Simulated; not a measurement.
# S6PdTa2, r2SCAN: a self-consistent calculation at fixed positions

Program: an electronic-structure code (development build), plane waves with its own PAW datasets. The cell matches entry 4344384 of the Crystallography Open Database, at 1.022 times its volume per atom.

## Input

Lengths are in Å, energies in eV and positions fractional. Keys for the starting density, mixing and convergence are left out.

```yaml
crystal:
  lattice:
    - [0.0, 3.295878, 0.0]
    - [5.936508, -1.647939, 0.0]
    - [-1.584096, 1.647939, -9.051727]
  atoms:
    - { symbol: S, position: [0.01129, 0.78154, 0.75896] }
    - { symbol: S, position: [0.98871, 0.21846, 0.24104] }
    - { symbol: Pd, position: [0.0, 0.0, 0.0] }
    - { symbol: S, position: [0.78096, 0.68914, 0.12722] }
    - { symbol: S, position: [0.21904, 0.31086, 0.87278] }
    - { symbol: Ta, position: [0.31514, 0.92395, 0.29367] }
    - { symbol: Ta, position: [0.68486, 0.07605, 0.70633] }
    - { symbol: S, position: [0.34127, 0.22245, 0.53991] }
    - { symbol: S, position: [0.65873, 0.77755, 0.46009] }
kpoints:
  mp_grid: { grid: [6, 3, 2], shift: [0.5, 0.0, 0.0] }
magnetization:
  spin_polarized: false
scf:
  occupations: { method: fermi_dirac, width: 0.0454 }
  lower_state_search: "off"
hamiltonian:
  pseudopotentials: { kind: paw }
  xc: r2scan
basis:
  ecutwfc: 500
```

## Result

- Free energy: -32318.0472 eV per cell, -3590.8941 eV per atom (its zero depends on the PAW datasets)
- Energy extrapolated to zero smearing: -32318.0472 eV per cell
- Valence electrons: 80
- k-points at the start of the run: 18
- Spin: not polarised

Electrons near each atom are the smooth valence density's integral over a sphere (radii in Å: S 1.32, Pd 1.40, Ta 1.40). The spheres may overlap, only waves up to 11 Å⁻¹ are summed, and the values aren't ionic charges.

| Atom | Electrons |
|---|---|
| S 1 | 5.42 |
| S 2 | 5.42 |
| Pd 3 | 17.49 |
| S 4 | 5.44 |
| S 5 | 5.44 |
| Ta 6 | 11.18 |
| Ta 7 | 11.18 |
| S 8 | 5.43 |
| S 9 | 5.43 |

Long-wave Fourier components of the smooth valence density, as its integral over the cell times exp(-iG·r), in electrons:

| h k l | d, Å | Re | Im |
|---|---|---|---|
| 0 0 1 | 9.052 | 8.23 | 0.00 |
| 0 1 0 | 5.848 | 34.4 | 0.00 |
| 0 1 -1 | 5.350 | -1.51 | 0.00 |
| 0 1 1 | 4.566 | 14.3 | 0.00 |
| 0 0 2 | 4.526 | -2.26 | 0.00 |
| 0 1 -2 | 3.921 | 2.31 | 0.00 |
| 0 1 2 | 3.313 | -0.12 | 0.00 |
| 1 0 0 | 3.150 | 10.2 | 0.00 |
| 1 -1 1 | 3.150 | 10.2 | 0.00 |
| 1 0 1 | 3.100 | 10.9 | 0.00 |
| 1 -1 0 | 3.100 | 10.9 | 0.00 |
| 0 0 3 | 3.017 | 12.6 | 0.00 |
| 0 2 -1 | 2.934 | 5.11 | 0.00 |
| 0 2 0 | 2.924 | 5.85 | 0.00 |

This state isn't known to be the ground state.
